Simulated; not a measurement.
# Ho2Fe10, PBE +U: a self-consistent calculation at fixed positions

Program: an electronic-structure code (development build), plane waves with its own PAW datasets. The cell is a known structure type with other elements put in, at an estimated volume. It was generated, and needn't be a real material.

## Input

Lengths are in Å, energies in eV and positions fractional. Keys for the starting density, mixing and convergence are left out.

```yaml
crystal:
  lattice:
    - [0.0, 8.58845677, 0.0]
    - [-2.47927589, 4.29422838, 4.02374338]
    - [2.47927589, 4.29422838, 4.02374338]
  atoms:
    - { symbol: Ho, position: [0.0, 0.0, 0.0] }
    - { symbol: Ho, position: [0.5, 0.5, 0.5] }
    - { symbol: Fe, position: [0.33335, 5.0e-05, 0.99995] }
    - { symbol: Fe, position: [0.83335, 0.50005, 0.49995] }
    - { symbol: Fe, position: [0.16665, 0.50005, 0.49995] }
    - { symbol: Fe, position: [0.66665, 5.0e-05, 0.99995] }
    - { symbol: Fe, position: [0.25, 0.25, 0.25] }
    - { symbol: Fe, position: [0.75, 0.75, 0.75] }
    - { symbol: Fe, position: [0.0, 0.0, 0.5] }
    - { symbol: Fe, position: [0.5, 0.5, 0.0] }
    - { symbol: Fe, position: [0.0, 0.5, 0.0] }
    - { symbol: Fe, position: [0.5, 0.0, 0.5] }
kpoints:
  mp_grid: { grid: [3, 4, 4], shift: [0.5, 0.5, 0.5] }
magnetization:
  spin_polarized: true
scf:
  occupations: { method: fermi_dirac }
hamiltonian:
  pseudopotentials: { kind: paw }
  xc: pbe
  hubbard:
    projectors: all-electron-ortho-atomic
    sites:
      - { species: Fe, l: d, u_eff: 1.17 }
      - { species: Ho, l: f, u_eff: 2.67 }
basis:
  ecutwfc: 420
```

## Result

- Free energy: -67434.0836 eV per cell, -5619.5070 eV per atom (its zero depends on the PAW datasets)
- Energy extrapolated to zero smearing: -67433.9234 eV per cell
- Valence electrons: 202
- k-points at the start of the run: 24 (the crystal's symmetry wasn't imposed)
- Spin: collinear

Electrons near each atom are the smooth valence density's integral over a sphere (radii in Å: Ho 1.40, Fe 1.40). The spheres may overlap, only waves up to 11 Å⁻¹ are summed, and the values aren't ionic charges. The spin moments are the program's own, from other spheres that don't overlap.

| Atom | Electrons | Spin moment, μB |
|---|---|---|
| Ho 1 | 18.86 | -4.24 |
| Ho 2 | 18.86 | -4.24 |
| Fe 3 | 15.93 | 2.49 |
| Fe 4 | 15.93 | 2.49 |
| Fe 5 | 15.93 | 2.49 |
| Fe 6 | 15.93 | 2.49 |
| Fe 7 | 15.95 | 2.54 |
| Fe 8 | 15.95 | 2.54 |
| Fe 9 | 15.95 | 2.54 |
| Fe 10 | 15.94 | 2.54 |
| Fe 11 | 15.95 | 2.54 |
| Fe 12 | 15.94 | 2.54 |

Long-wave Fourier components of the smooth valence density, as its integral over the cell times exp(-iG·r), in electrons:

| h k l | d, Å | Re | Im |
|---|---|---|---|
| 1 0 1 | 4.294 | -21.0 | -0.01 |
| 1 1 0 | 4.294 | -21.0 | 0.01 |
| 2 1 1 | 4.294 | -20.9 | 0.00 |
| 0 1 1 | 4.024 | 5.69 | 0.00 |
| 1 0 -1 | 2.936 | 26.4 | 0.01 |
| 1 -1 0 | 2.936 | 26.4 | -0.01 |
| 1 1 2 | 2.936 | 26.4 | -0.01 |
| 1 2 1 | 2.936 | 26.4 | 0.01 |
| 2 0 0 | 2.936 | 26.5 | 0.00 |
| 2 2 2 | 2.936 | 26.5 | 0.00 |
| 0 1 -1 | 2.479 | 43.2 | -0.03 |
| 3 1 2 | 2.479 | 43.2 | 0.01 |
| 3 2 1 | 2.479 | 43.2 | -0.01 |
| 2 0 2 | 2.147 | 55.7 | -0.01 |

This state isn't known to be the ground state. An open f shell has many self-consistent states, and a run often ends in a higher one.
